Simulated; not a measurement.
# Ga2MnCo, PBE: a self-consistent calculation at fixed positions

Program: an electronic-structure code (development build), plane waves with its own PAW datasets. The cell is strained, with displaced atoms. It was generated, and needn't be a real material.

## Input

Lengths are in Å, energies in eV and positions fractional. Keys for the starting density, mixing and convergence are left out.

```yaml
crystal:
  lattice:
    - [0.008371, 2.882025, 2.867375]
    - [2.859399, 0.004754, 2.870991]
    - [2.844806, 2.871048, 0.019348]
  atoms:
    - { symbol: Ga, position: [0.287707, 0.217825, 0.300825] }
    - { symbol: Ga, position: [0.83118, 0.697037, 0.685331] }
    - { symbol: Mn, position: [0.578554, 0.541339, 0.425548] }
    - { symbol: Co, position: [0.05451, 0.988989, 0.954914] }
kpoints:
  mp_grid: { grid: [5, 5, 6], shift: [0.5, 0.0, 0.5] }
magnetization:
  spin_polarized: false
scf:
  occupations: { method: gaussian, width: 0.035 }
  lower_state_search: "off"
hamiltonian:
  pseudopotentials: { kind: paw }
  xc: pbe
basis:
  ecutwfc: 420
```

## Result

- Free energy: -16589.8728 eV per cell, -4147.4682 eV per atom (its zero depends on the PAW datasets)
- Energy extrapolated to zero smearing: -16589.8704 eV per cell
- Valence electrons: 58
- k-points at the start of the run: 75
- Spin: not polarised

Electrons near each atom are the smooth valence density's integral over a sphere (radii in Å: Ga 1.40, Mn 1.40, Co 1.39). The spheres may overlap, only waves up to 11 Å⁻¹ are summed, and the values aren't ionic charges.

| Atom | Electrons |
|---|---|
| Ga 1 | 12.89 |
| Ga 2 | 12.79 |
| Mn 3 | 15.09 |
| Co 4 | 17.18 |

Long-wave Fourier components of the smooth valence density, as its integral over the cell times exp(-iG·r), in electrons:

| h k l | d, Å | Re | Im |
|---|---|---|---|
| 1 1 1 | 3.316 | 8.15 | 2.96 |
| 0 1 0 | 3.308 | 1.32 | 3.47 |
| 1 0 0 | 3.302 | 5.16 | -0.14 |
| 0 0 1 | 3.286 | -3.95 | -1.59 |
| 1 0 1 | 2.874 | 6.17 | 4.66 |
| 1 1 0 | 2.859 | 1.69 | -8.50 |
| 0 1 1 | 2.848 | 6.17 | 1.41 |
| 2 1 1 | 2.033 | 27.1 | -14.3 |
| 1 2 1 | 2.026 | 28.9 | -0.48 |
| 1 -1 0 | 2.025 | 27.2 | -13.8 |
| 0 1 -1 | 2.022 | 28.1 | -4.14 |
| 1 1 2 | 2.021 | 27.7 | 3.94 |
| 1 0 -1 | 2.010 | 23.2 | -16.7 |
| 2 1 2 | 1.734 | -3.32 | 3.86 |

This state isn't known to be the ground state.
